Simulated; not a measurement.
# O2Y2S, a composed functional: a self-consistent calculation at fixed positions

Program: an electronic-structure code (development build), plane waves with its own PAW datasets. The cell is a known structure type with other elements put in, then strained and with its atoms displaced. It was generated, and needn't be a real material.

## Input

Lengths are in Å, energies in eV and positions fractional. Keys for the starting density, mixing and convergence are left out.

```yaml
crystal:
  lattice:
    - [4.037304, -0.000141, 0.003296]
    - [-2.018774, 3.493636, -0.002988]
    - [0.005649, -0.002651, 6.910785]
  atoms:
    - { symbol: O, position: [0.733439, 0.340454, 0.609588] }
    - { symbol: O, position: [0.34802, 0.715338, 0.403701] }
    - { symbol: "Y", position: [0.66503, 0.362253, 0.318576] }
    - { symbol: "Y", position: [0.316509, 0.6056, 0.732881] }
    - { symbol: S, position: [0.932774, 0.913996, 0.97926] }
kpoints:
  mp_grid: { grid: [5, 5, 3], shift: [0.0, 0.5, 0.5] }
magnetization:
  spin_polarized: false
scf:
  occupations: { method: cold, width: 0.0513 }
  lower_state_search: "off"
hamiltonian:
  pseudopotentials: { kind: paw }
  xc: { exchange: { pbe: 0.57, rpbe: 0.43 }, correlation: lda }
basis:
  ecutwfc: 420
```

## Result

- Free energy: -9873.7230 eV per cell, -1974.7446 eV per atom (its zero depends on the PAW datasets)
- Energy extrapolated to zero smearing: -9873.7230 eV per cell
- Valence electrons: 40
- k-points at the start of the run: 38
- Spin: not polarised

Electrons near each atom are the smooth valence density's integral over a sphere (radii in Å: O 0.95, Y 1.40, S 1.32). The spheres may overlap, only waves up to 11 Å⁻¹ are summed, and the values aren't ionic charges.

| Atom | Electrons |
|---|---|
| O 1 | 5.76 |
| O 2 | 5.70 |
| Y 3 | 8.93 |
| Y 4 | 8.81 |
| S 5 | 5.42 |

Long-wave Fourier components of the smooth valence density, as the integral over the cell of the density times exp(-iG·r), in electrons:

| h k l | d, Å | Re | Im |
|---|---|---|---|
| 0 0 1 | 6.911 | -8.78 | 1.88 |
| 1 -1 0 | 3.496 | -7.46 | 0.34 |
| 1 0 0 | 3.496 | -5.96 | 2.04 |
| 0 1 0 | 3.494 | -9.72 | 1.62 |
| 0 0 2 | 3.455 | -3.79 | 3.98 |
| 1 -1 1 | 3.122 | 3.24 | 0.81 |
| 1 0 1 | 3.121 | 10.6 | 1.22 |
| 0 1 -1 | 3.119 | 9.46 | 3.92 |
| 1 0 -1 | 3.118 | 2.83 | -2.68 |
| 1 -1 -1 | 3.117 | 15.4 | 0.50 |
| 0 1 1 | 3.117 | 5.15 | 0.40 |
| 1 -1 2 | 2.460 | 0.67 | -0.79 |
| 1 0 2 | 2.459 | 6.77 | -0.91 |
| 0 1 -2 | 2.458 | 9.77 | 0.73 |

This state isn't known to be the ground state.
